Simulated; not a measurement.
# Mg6Pt2, PBE: a self-consistent calculation at fixed positions

Program: an electronic-structure code (development build), plane waves with its own PAW datasets. The cell is strained, with displaced atoms. It was generated, and needn't be a real material.

## Input

Lengths are in Å, energies in eV and positions fractional. Keys for the starting density, mixing and convergence are left out.

```yaml
crystal:
  lattice:
    - [4.539708, -0.027878, 0.073328]
    - [-2.293997, 3.924555, 0.000167]
    - [0.133327, 0.077326, 8.144964]
  atoms:
    - { symbol: Mg, position: [0.027597, 0.022801, 0.231016] }
    - { symbol: Mg, position: [0.955552, 0.992832, 0.751195] }
    - { symbol: Pt, position: [0.334262, 0.663694, 0.250659] }
    - { symbol: Pt, position: [0.646589, 0.327984, 0.759186] }
    - { symbol: Mg, position: [0.316224, 0.676624, 0.560771] }
    - { symbol: Mg, position: [0.712686, 0.376165, 0.051828] }
    - { symbol: Mg, position: [0.267827, 0.613708, 0.944122] }
    - { symbol: Mg, position: [0.669418, 0.300238, 0.422606] }
kpoints:
  mp_grid: { grid: [5, 5, 3], shift: [0.0, 0.0, 0.5] }
magnetization:
  spin_polarized: false
scf:
  occupations: { method: fermi_dirac }
  lower_state_search: "off"
hamiltonian:
  pseudopotentials: { kind: paw }
  xc: pbe
basis:
  ecutwfc: 420
```

## Result

- Free energy: -36592.0478 eV per cell, -4574.0060 eV per atom (its zero depends on the PAW datasets)
- Energy extrapolated to zero smearing: -36591.9919 eV per cell
- Valence electrons: 96
- k-points at the start of the run: 38
- Spin: not polarised

Electrons near each atom are the smooth valence density's integral over a sphere (radii in Å: Mg 1.40, Pt 1.40). The spheres may overlap, only waves up to 11 Å⁻¹ are summed, and the values aren't ionic charges.

| Atom | Electrons |
|---|---|
| Mg 1 | 9.22 |
| Mg 2 | 9.20 |
| Pt 3 | 17.14 |
| Pt 4 | 17.12 |
| Mg 5 | 9.13 |
| Mg 6 | 9.30 |
| Mg 7 | 9.22 |
| Mg 8 | 9.07 |

Long-wave Fourier components of the smooth valence density, as its integral over the cell times exp(-iG·r), in electrons:

| h k l | d, Å | Re | Im |
|---|---|---|---|
| 0 0 1 | 8.141 | 2.79 | -0.63 |
| 0 0 2 | 4.070 | -20.2 | 1.35 |
| 1 -1 0 | 3.947 | -15.5 | 1.24 |
| 0 1 0 | 3.910 | -15.1 | -1.94 |
| 1 0 0 | 3.903 | -9.13 | -0.56 |
| 1 -1 1 | 3.578 | 13.4 | -0.52 |
| 1 0 1 | 3.572 | -9.37 | 0.47 |
| 0 1 1 | 3.551 | 6.24 | -0.83 |
| 1 -1 -1 | 3.526 | -9.23 | -2.51 |
| 0 1 -1 | 3.498 | -15.5 | -1.42 |
| 1 0 -1 | 3.469 | 17.4 | 1.47 |
| 1 0 2 | 2.872 | -9.82 | -3.73 |
| 1 -1 2 | 2.860 | -14.5 | -3.82 |
| 0 1 2 | 2.847 | -10.2 | -0.92 |

This state isn't known to be the ground state.
